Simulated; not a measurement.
# Pb2S2, PBE: a self-consistent calculation at fixed positions

Program: an electronic-structure code (development build), plane waves with its own PAW datasets. The cell is disordered. It was generated, and needn't be a real material.

## Input

Lengths are in Å, energies in eV and positions fractional. Keys for the starting density, mixing and convergence are left out.

```yaml
crystal:
  lattice:
    - [5.750651, -0.069437, 0.16372]
    - [0.40892, 4.592049, 1.15752]
    - [0.157051, -0.152885, 4.399293]
  atoms:
    - { symbol: Pb, position: [0.602689, 0.085131, 0.445074] }
    - { symbol: Pb, position: [0.09338, 0.216532, 0.82533] }
    - { symbol: S, position: [0.965684, 0.650096, 0.239315] }
    - { symbol: S, position: [0.440154, 0.673778, 0.048597] }
kpoints:
  mp_grid: { grid: [3, 4, 4], shift: [0.0, 0.0, 0.5] }
magnetization:
  spin_polarized: false
scf:
  occupations: { method: fermi_dirac }
  lower_state_search: "off"
hamiltonian:
  pseudopotentials: { kind: paw }
  xc: pbe
basis:
  ecutwfc: 420
```

## Result

- Free energy: -25616.8011 eV per cell, -6404.2003 eV per atom (its zero depends on the PAW datasets)
- Energy extrapolated to zero smearing: -25616.7590 eV per cell
- Valence electrons: 40
- k-points at the start of the run: 24
- Spin: not polarised

Electrons near each atom are the smooth valence density's integral over a sphere (radii in Å: Pb 1.40, S 1.32). The spheres may overlap, only waves up to 11 Å⁻¹ are summed, and the values aren't ionic charges.

| Atom | Electrons |
|---|---|
| Pb 1 | 11.82 |
| Pb 2 | 11.82 |
| S 3 | 5.08 |
| S 4 | 5.06 |

Long-wave Fourier components of the smooth valence density, as its integral over the cell times exp(-iG·r), in electrons:

| h k l | d, Å | Re | Im |
|---|---|---|---|
| 1 0 0 | 5.728 | 0.59 | -0.18 |
| 0 1 0 | 4.633 | 6.48 | -7.98 |
| 0 0 1 | 4.299 | -0.67 | 0.21 |
| 1 1 0 | 3.731 | -6.71 | -0.03 |
| 0 1 1 | 3.541 | 1.86 | 4.84 |
| 1 0 1 | 3.521 | 13.3 | -1.73 |
| 1 -1 0 | 3.486 | -3.35 | 7.14 |
| 1 0 -1 | 3.361 | 0.71 | -14.0 |
| 1 1 1 | 3.146 | 13.5 | -11.8 |
| 1 -1 -1 | 2.894 | 14.9 | -4.20 |
| 0 1 -1 | 2.867 | -13.7 | 1.42 |
| 2 0 0 | 2.864 | 8.65 | -10.6 |
| 1 1 -1 | 2.575 | -5.62 | -8.92 |
| 1 -1 1 | 2.553 | 3.25 | 9.63 |

This state isn't known to be the ground state.
